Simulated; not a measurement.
# Ba8Br8F7, a composed functional: a self-consistent calculation at fixed positions

Program: an electronic-structure code (development build), plane waves with its own PAW datasets. The cell is a crystal's, with a point defect. It was generated, and needn't be a real material.

## Input

Lengths are in Å, energies in eV and positions fractional. Keys for the starting density, mixing and convergence are left out.

```yaml
crystal:
  lattice:
    - [9.15219, 4.585831, -0.018365]
    - [-0.060559, 9.29278, -0.16122]
    - [0.051371, -0.133056, 7.266845]
  atoms:
    - { symbol: Ba, position: [0.116461, 0.062429, 0.195629] }
    - { symbol: Ba, position: [0.114428, 0.557836, 0.183684] }
    - { symbol: Ba, position: [0.633115, 0.313051, 0.195701] }
    - { symbol: Ba, position: [0.620402, 0.807581, 0.210499] }
    - { symbol: Ba, position: [0.388954, 0.179643, 0.798509] }
    - { symbol: Ba, position: [0.367955, 0.688548, 0.804852] }
    - { symbol: Ba, position: [0.871336, 0.436766, 0.807256] }
    - { symbol: Ba, position: [0.878566, 0.927433, 0.801908] }
    - { symbol: Br, position: [0.131898, 0.068295, 0.658458] }
    - { symbol: Br, position: [0.117747, 0.561149, 0.655222] }
    - { symbol: Br, position: [0.624468, 0.325497, 0.63745] }
    - { symbol: Br, position: [0.641889, 0.795883, 0.647695] }
    - { symbol: Br, position: [0.368474, 0.183642, 0.351237] }
    - { symbol: Br, position: [0.371024, 0.693943, 0.360222] }
    - { symbol: Br, position: [0.881405, 0.439019, 0.36474] }
    - { symbol: Br, position: [0.877623, 0.92857, 0.345669] }
    - { symbol: F, position: [0.376929, 0.439682, 0.996603] }
    - { symbol: F, position: [0.870627, 0.204241, 0.016157] }
    - { symbol: F, position: [0.864531, 0.710102, 0.019076] }
    - { symbol: F, position: [0.129898, 0.314539, 0.002671] }
    - { symbol: F, position: [0.121383, 0.822923, 0.01195] }
    - { symbol: F, position: [0.610688, 0.075448, 0.018588] }
    - { symbol: F, position: [0.617793, 0.567913, 0.016309] }
kpoints:
  mp_grid: { grid: [2, 2, 3], shift: [0.5, 0.5, 0.5] }
magnetization:
  spin_polarized: false
scf:
  occupations: { method: gaussian, width: 0.0569 }
  lower_state_search: "off"
hamiltonian:
  pseudopotentials: { kind: paw }
  xc: { exchange: { rpw86: 0.19, pbe: 0.81 }, correlation: lda }
basis:
  ecutwfc: 420
```

## Result

- Free energy: -76613.9211 eV per cell, -3331.0400 eV per atom (its zero depends on the PAW datasets)
- Energy extrapolated to zero smearing: -76613.9154 eV per cell
- Valence electrons: 185
- k-points at the start of the run: 6
- Spin: not polarised

Electrons near each atom are the smooth valence density's integral over a sphere (radii in Å: Ba 1.40, Br 1.40, F 0.96). The spheres may overlap, only waves up to 11 Å⁻¹ are summed, and the values aren't ionic charges.

| Atom | Electrons |
|---|---|
| Ba 1 | 7.36 |
| Ba 2 | 7.35 |
| Ba 3 | 7.35 |
| Ba 4 | 7.36 |
| Ba 5 | 7.34 |
| Ba 6 | 7.34 |
| Ba 7 | 7.33 |
| Ba 8 | 7.32 |
| Br 9 | 6.16 |
| Br 10 | 6.16 |
| Br 11 | 6.17 |
| Br 12 | 6.17 |
| Br 13 | 6.16 |
| Br 14 | 6.16 |
| Br 15 | 6.18 |
| Br 16 | 6.17 |
| F 17 | 6.71 |
| F 18 | 6.73 |
| F 19 | 6.73 |
| F 20 | 6.72 |
| F 21 | 6.73 |
| F 22 | 6.72 |
| F 23 | 6.72 |

Long-wave Fourier components of the smooth valence density, as the integral over the cell of the density times exp(-iG·r), in electrons:

| h k l | d, Å | Re | Im |
|---|---|---|---|
| 1 0 0 | 9.181 | 5.26 | 5.63 |
| 0 1 0 | 8.331 | -7.03 | -1.68 |
| 1 1 0 | 8.246 | 1.64 | 4.78 |
| 0 0 1 | 7.263 | 39.0 | -3.04 |
| 1 0 1 | 5.734 | 6.91 | 2.89 |
| 1 0 -1 | 5.659 | 2.36 | 4.24 |
| 0 1 -1 | 5.580 | -5.51 | -1.74 |
| 1 1 -1 | 5.520 | 4.16 | 7.37 |
| 1 1 1 | 5.383 | 3.05 | 6.91 |
| 0 1 1 | 5.374 | -5.28 | -4.49 |
| 1 -1 0 | 5.141 | 6.95 | -0.14 |
| 2 1 0 | 5.081 | 1.61 | -5.47 |
| 1 2 0 | 4.644 | -1.88 | 6.64 |
| 2 0 0 | 4.591 | 1.20 | -6.14 |

This state isn't known to be the ground state.
